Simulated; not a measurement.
# O8Ga2As2, r2SCAN: a self-consistent calculation at fixed positions

Program: an electronic-structure code (development build), plane waves with its own PAW datasets. The cell is a known structure type with other elements put in, at an estimated volume. It was generated, and needn't be a real material.

## Input

Lengths are in Å, energies in eV and positions fractional. Keys for the starting density, mixing and convergence are left out.

```yaml
crystal:
  lattice:
    - [3.572785, 3.5599, 0.0]
    - [3.572785, -3.5599, 0.0]
    - [0.0, 0.0, -7.032879]
  atoms:
    - { symbol: O, position: [0.228, 0.176, 0.813] }
    - { symbol: O, position: [0.772, 0.824, 0.313] }
    - { symbol: O, position: [0.176, 0.228, 0.187] }
    - { symbol: O, position: [0.824, 0.772, 0.687] }
    - { symbol: O, position: [0.612, 0.27, 0.031] }
    - { symbol: O, position: [0.388, 0.73, 0.531] }
    - { symbol: O, position: [0.27, 0.612, 0.969] }
    - { symbol: O, position: [0.73, 0.388, 0.469] }
    - { symbol: Ga, position: [0.186, 0.814, 0.75] }
    - { symbol: Ga, position: [0.814, 0.186, 0.25] }
    - { symbol: As, position: [0.316, 0.316, 0.0] }
    - { symbol: As, position: [0.684, 0.684, 0.5] }
kpoints:
  mp_grid: { grid: [4, 4, 3], shift: [0.0, 0.0, 0.5] }
magnetization:
  spin_polarized: false
scf:
  occupations: { method: fermi_dirac, width: 0.0243 }
  lower_state_search: "off"
hamiltonian:
  pseudopotentials: { kind: paw }
  xc: r2scan
basis:
  ecutwfc: 500
```

## Result

- Free energy: -21852.6867 eV per cell, -1821.0572 eV per atom (its zero depends on the PAW datasets)
- Energy extrapolated to zero smearing: -21852.6867 eV per cell
- Valence electrons: 104
- k-points at the start of the run: 14
- Spin: not polarised

Electrons near each atom are the smooth valence density's integral over a sphere (radii in Å: O 0.95, Ga 1.40, As 1.40). The spheres may overlap, only waves up to 11 Å⁻¹ are summed, and the values aren't ionic charges.

| Atom | Electrons |
|---|---|
| O 1 | 6.01 |
| O 2 | 6.01 |
| O 3 | 6.01 |
| O 4 | 6.01 |
| O 5 | 6.07 |
| O 6 | 6.07 |
| O 7 | 6.07 |
| O 8 | 6.07 |
| Ga 9 | 12.76 |
| Ga 10 | 12.76 |
| As 11 | 19.45 |
| As 12 | 19.45 |

Long-wave Fourier components of the smooth valence density, as its integral over the cell times exp(-iG·r), in electrons:

| h k l | d, Å | Re | Im |
|---|---|---|---|
| 0 1 0 | 5.043 | -4.80 | 0.00 |
| 1 0 0 | 5.043 | -4.80 | 0.00 |
| 0 1 1 | 4.099 | -22.9 | -32.0 |
| 0 1 -1 | 4.099 | 22.9 | -32.0 |
| 1 0 1 | 4.099 | 22.9 | -32.0 |
| 1 0 -1 | 4.099 | -22.9 | -32.0 |
| 1 1 0 | 3.573 | 3.03 | 0.00 |
| 1 -1 0 | 3.560 | 15.9 | 0.00 |
| 0 0 2 | 3.516 | 6.51 | 0.00 |
| 1 1 1 | 3.185 | 0.00 | 23.2 |
| 1 1 -1 | 3.185 | 0.00 | 23.2 |
| 1 -1 1 | 3.176 | 15.6 | 0.00 |
| 1 -1 -1 | 3.176 | -15.6 | 0.00 |
| 0 1 2 | 2.885 | -25.6 | -0.20 |

This state isn't known to be the ground state.
